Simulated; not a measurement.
# Sn4Co2Y2, PBE: a self-consistent calculation at fixed positions

Program: an electronic-structure code (development build), plane waves with its own PAW datasets. The cell is a known structure type with other elements put in, then strained and with its atoms displaced. It was generated, and needn't be a real material.

## Input

Lengths are in Å, energies in eV and positions fractional. Keys for the starting density, mixing and convergence are left out.

```yaml
crystal:
  lattice:
    - [4.46348, -0.000304, -0.066353]
    - [2.23211, -5.398228, 0.020828]
    - [0.106332, 0.071147, -7.206548]
  atoms:
    - { symbol: Sn, position: [0.350184, 0.324595, 0.954915] }
    - { symbol: Sn, position: [0.647952, 0.673086, 0.42002] }
    - { symbol: Sn, position: [0.680569, 0.674156, 0.03054] }
    - { symbol: Sn, position: [0.359781, 0.303414, 0.541134] }
    - { symbol: Co, position: [0.777999, 0.433343, 0.753288] }
    - { symbol: Co, position: [0.220981, 0.585882, 0.246372] }
    - { symbol: "Y", position: [0.080051, 0.842711, 0.756307] }
    - { symbol: "Y", position: [0.888214, 0.172931, 0.215444] }
kpoints:
  mp_grid: { grid: [5, 4, 3], shift: [0.0, 0.5, 0.5] }
magnetization:
  spin_polarized: false
scf:
  occupations: { method: fermi_dirac }
  lower_state_search: "off"
hamiltonian:
  pseudopotentials: { kind: paw }
  xc: pbe
basis:
  ecutwfc: 420
```

## Result

- Free energy: -42048.4758 eV per cell, -5256.0595 eV per atom (its zero depends on the PAW datasets)
- Energy extrapolated to zero smearing: -42048.4022 eV per cell
- Valence electrons: 112
- k-points at the start of the run: 30
- Spin: not polarised

Electrons near each atom are the smooth valence density's integral over a sphere (radii in Å: Sn 1.40, Co 1.39, Y 1.40). The spheres may overlap, only waves up to 11 Å⁻¹ are summed, and the values aren't ionic charges.

| Atom | Electrons |
|---|---|
| Sn 1 | 12.48 |
| Sn 2 | 12.40 |
| Sn 3 | 12.52 |
| Sn 4 | 12.32 |
| Co 5 | 16.76 |
| Co 6 | 16.81 |
| Y 7 | 8.84 |
| Y 8 | 8.91 |

Long-wave Fourier components of the smooth valence density, as its integral over the cell times exp(-iG·r), in electrons:

| h k l | d, Å | Re | Im |
|---|---|---|---|
| 0 0 1 | 7.203 | 4.33 | -1.51 |
| 0 1 0 | 5.397 | -38.5 | 0.50 |
| 0 1 -1 | 4.361 | -13.7 | -0.46 |
| 0 1 1 | 4.279 | 11.1 | 1.39 |
| 1 1 0 | 4.125 | 0.70 | 0.70 |
| 1 0 0 | 4.123 | -6.27 | 2.52 |
| 1 0 1 | 3.633 | -7.98 | 3.37 |
| 1 1 1 | 3.610 | 11.4 | -1.05 |
| 0 0 2 | 3.602 | -9.66 | 2.62 |
| 1 1 -1 | 3.549 | -11.0 | 1.09 |
| 1 0 -1 | 3.525 | 13.8 | 1.09 |
| 0 1 -2 | 3.024 | 11.7 | -0.52 |
| 0 1 2 | 2.969 | 1.57 | -6.94 |
| 1 2 0 | 2.802 | 14.3 | 2.52 |

This state isn't known to be the ground state.
